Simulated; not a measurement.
# NaGdS2, PBE: a self-consistent calculation at fixed positions

Program: an electronic-structure code (development build), plane waves with its own PAW datasets. The cell is strained, with displaced atoms. It was generated, and needn't be a real material.

## Input

Lengths are in Å, energies in eV and positions fractional. Keys for the starting density, mixing and convergence are left out.

```yaml
crystal:
  lattice:
    - [1.963869, 3.379828, 0.016297]
    - [-1.892015, 3.338343, -0.001693]
    - [-1.886268, 1.112868, 6.391246]
  atoms:
    - { symbol: Na, position: [0.004206, 0.012977, 0.979913] }
    - { symbol: Gd, position: [0.498489, 0.041794, 0.510023] }
    - { symbol: S, position: [0.239016, 0.552834, 0.721676] }
    - { symbol: S, position: [0.762918, 0.474703, 0.278319] }
kpoints:
  mp_grid: { grid: [5, 6, 3], shift: [0.5, 0.5, 0.0] }
magnetization:
  spin_polarized: false
scf:
  occupations: { method: fermi_dirac }
hamiltonian:
  pseudopotentials: { kind: paw }
  xc: pbe
basis:
  ecutwfc: 420
```

## Result

- Free energy: -12622.3135 eV per cell, -3155.5784 eV per atom (its zero depends on the PAW datasets)
- Energy extrapolated to zero smearing: -12621.9307 eV per cell
- Valence electrons: 39
- k-points at the start of the run: 45
- Spin: not polarised

Electrons near each atom are the smooth valence density's integral over a sphere (radii in Å: Na 1.40, Gd 1.40, S 1.32). The spheres may overlap, only waves up to 11 Å⁻¹ are summed, and the values aren't ionic charges.

| Atom | Electrons |
|---|---|
| Na 1 | 8.33 |
| Gd 2 | 16.03 |
| S 3 | 5.52 |
| S 4 | 5.42 |

Long-wave Fourier components of the smooth valence density, as its integral over the cell times exp(-iG·r), in electrons:

| h k l | d, Å | Re | Im |
|---|---|---|---|
| 0 0 1 | 6.398 | -9.22 | 1.99 |
| 1 0 0 | 3.330 | -4.00 | -0.31 |
| 1 1 0 | 3.306 | -3.02 | 2.02 |
| 0 1 1 | 3.262 | -4.18 | 3.94 |
| 0 0 2 | 3.199 | 12.0 | 0.30 |
| 1 1 1 | 3.174 | 11.4 | -2.76 |
| 1 0 -1 | 3.174 | 11.8 | -0.21 |
| 0 1 0 | 3.137 | 11.7 | -2.92 |
| 1 0 1 | 2.774 | 20.7 | 0.08 |
| 1 1 -1 | 2.746 | 20.0 | -3.70 |
| 0 1 2 | 2.719 | 19.6 | -2.94 |
| 1 1 2 | 2.533 | -1.48 | 4.14 |
| 1 0 -2 | 2.522 | -1.83 | -2.90 |
| 0 1 -1 | 2.515 | -1.14 | 0.39 |

This state isn't known to be the ground state.
